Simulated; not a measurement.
# SrN2, r2SCAN: a self-consistent calculation at fixed positions

Program: an electronic-structure code (development build), plane waves with its own PAW datasets. The cell is disordered. It was generated, and needn't be a real material.

## Input

Lengths are in Å, energies in eV and positions fractional. Keys for the starting density, mixing and convergence are left out.

```yaml
crystal:
  lattice:
    - [3.90788, 0.065748, -0.24295]
    - [-0.367182, 3.36945, -0.418858]
    - [0.216895, 0.297768, 3.739535]
  atoms:
    - { symbol: Sr, position: [0.04807, 0.041584, 0.505339] }
    - { symbol: "N", position: [0.516068, 0.609995, 0.227383] }
    - { symbol: "N", position: [0.582372, 0.509613, 0.725971] }
kpoints:
  mp_grid: { grid: [5, 5, 5], shift: [0.5, 0.5, 0.0] }
magnetization:
  spin_polarized: false
scf:
  occupations: { method: fermi_dirac }
  lower_state_search: "off"
hamiltonian:
  pseudopotentials: { kind: paw }
  xc: r2scan
basis:
  ecutwfc: 500
```

## Result

- Free energy: -4322.0299 eV per cell, -1440.6766 eV per atom (its zero depends on the PAW datasets)
- Energy extrapolated to zero smearing: -4321.9979 eV per cell
- Valence electrons: 20
- k-points at the start of the run: 63
- Spin: not polarised

Electrons near each atom are the smooth valence density's integral over a sphere (radii in Å: Sr 1.40, N 1.02). The spheres may overlap, only waves up to 11 Å⁻¹ are summed, and the values aren't ionic charges.

| Atom | Electrons |
|---|---|
| Sr 1 | 8.08 |
| N 2 | 4.45 |
| N 3 | 4.48 |

Long-wave Fourier components of the smooth valence density, as the integral over the cell of the density times exp(-iG·r), in electrons:

| h k l | d, Å | Re | Im |
|---|---|---|---|
| 1 0 0 | 3.902 | -1.73 | 0.60 |
| 0 0 1 | 3.753 | -5.96 | 0.20 |
| 0 1 0 | 3.399 | -1.33 | 1.18 |
| 1 0 -1 | 2.715 | -2.75 | 0.51 |
| 1 0 1 | 2.696 | -5.13 | 1.55 |
| 1 -1 0 | 2.676 | 8.97 | 0.16 |
| 0 1 -1 | 2.585 | -5.35 | 1.79 |
| 1 1 0 | 2.463 | 6.95 | -5.13 |
| 0 1 1 | 2.458 | -1.67 | 0.62 |
| 1 -1 1 | 2.216 | -0.69 | 0.72 |
| 1 -1 -1 | 2.144 | -5.10 | 0.19 |
| 1 1 -1 | 2.099 | -2.03 | 1.05 |
| 1 1 1 | 2.022 | -2.42 | 1.63 |
| 2 0 0 | 1.951 | 4.26 | -3.01 |

This state isn't known to be the ground state.
